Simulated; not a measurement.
# YP2, a composed functional: a self-consistent calculation at fixed positions

Program: an electronic-structure code (development build), plane waves with its own PAW datasets. The cell is a known structure type with other elements put in, then strained and with its atoms displaced. It was generated, and needn't be a real material.

## Input

Lengths are in Å, energies in eV and positions fractional. Keys for the starting density, mixing and convergence are left out.

```yaml
crystal:
  lattice:
    - [-0.069337, 4.192509, 0.150766]
    - [4.308094, -0.069337, -0.021109]
    - [2.137141, 1.934724, -3.635662]
  atoms:
    - { symbol: "Y", position: [0.963337, 0.984501, 0.006065] }
    - { symbol: P, position: [0.415275, 0.420672, 0.224847] }
    - { symbol: P, position: [0.642541, 0.620688, 0.753976] }
kpoints:
  mp_grid: { grid: [5, 5, 5], shift: [0.0, 0.0, 0.0] }
magnetization:
  spin_polarized: false
scf:
  occupations: { method: fermi_dirac, width: 0.0319 }
  lower_state_search: "off"
hamiltonian:
  pseudopotentials: { kind: paw }
  xc: { exchange: r2scan, correlation: pbe }
basis:
  ecutwfc: 500
```

## Result

- Free energy: -5378.0709 eV per cell, -1792.6903 eV per atom (its zero depends on the PAW datasets)
- Energy extrapolated to zero smearing: -5378.0677 eV per cell
- Valence electrons: 21
- k-points at the start of the run: 63
- Spin: not polarised

Electrons near each atom are the smooth valence density's integral over a sphere (radii in Å: Y 1.40, P 1.39). The spheres may overlap, only waves up to 11 Å⁻¹ are summed, and the values aren't ionic charges.

| Atom | Electrons |
|---|---|
| Y 1 | 8.78 |
| P 2 | 5.24 |
| P 3 | 5.25 |

Long-wave Fourier components of the smooth valence density, as its integral over the cell times exp(-iG·r), in electrons:

| h k l | d, Å | Re | Im |
|---|---|---|---|
| 1 0 0 | 3.754 | 2.35 | 2.31 |
| 0 1 1 | 3.733 | 2.98 | 0.64 |
| 0 1 0 | 3.707 | 2.16 | 1.24 |
| 0 0 1 | 3.693 | 6.59 | -0.24 |
| 1 0 1 | 3.536 | 2.48 | 1.66 |
| 1 -1 0 | 3.050 | 9.06 | 0.53 |
| 1 1 1 | 2.954 | 8.21 | 0.66 |
| 1 -1 -1 | 2.420 | 4.02 | 0.68 |
| 1 1 0 | 2.358 | 4.08 | 1.02 |
| 1 -1 1 | 2.289 | 4.09 | 0.34 |
| 1 1 2 | 2.259 | 3.51 | 0.86 |
| 1 0 -1 | 2.190 | 3.77 | 0.71 |
| 0 2 1 | 2.153 | 4.30 | 0.29 |
| 0 1 2 | 2.145 | 3.87 | 0.06 |

This state isn't known to be the ground state.
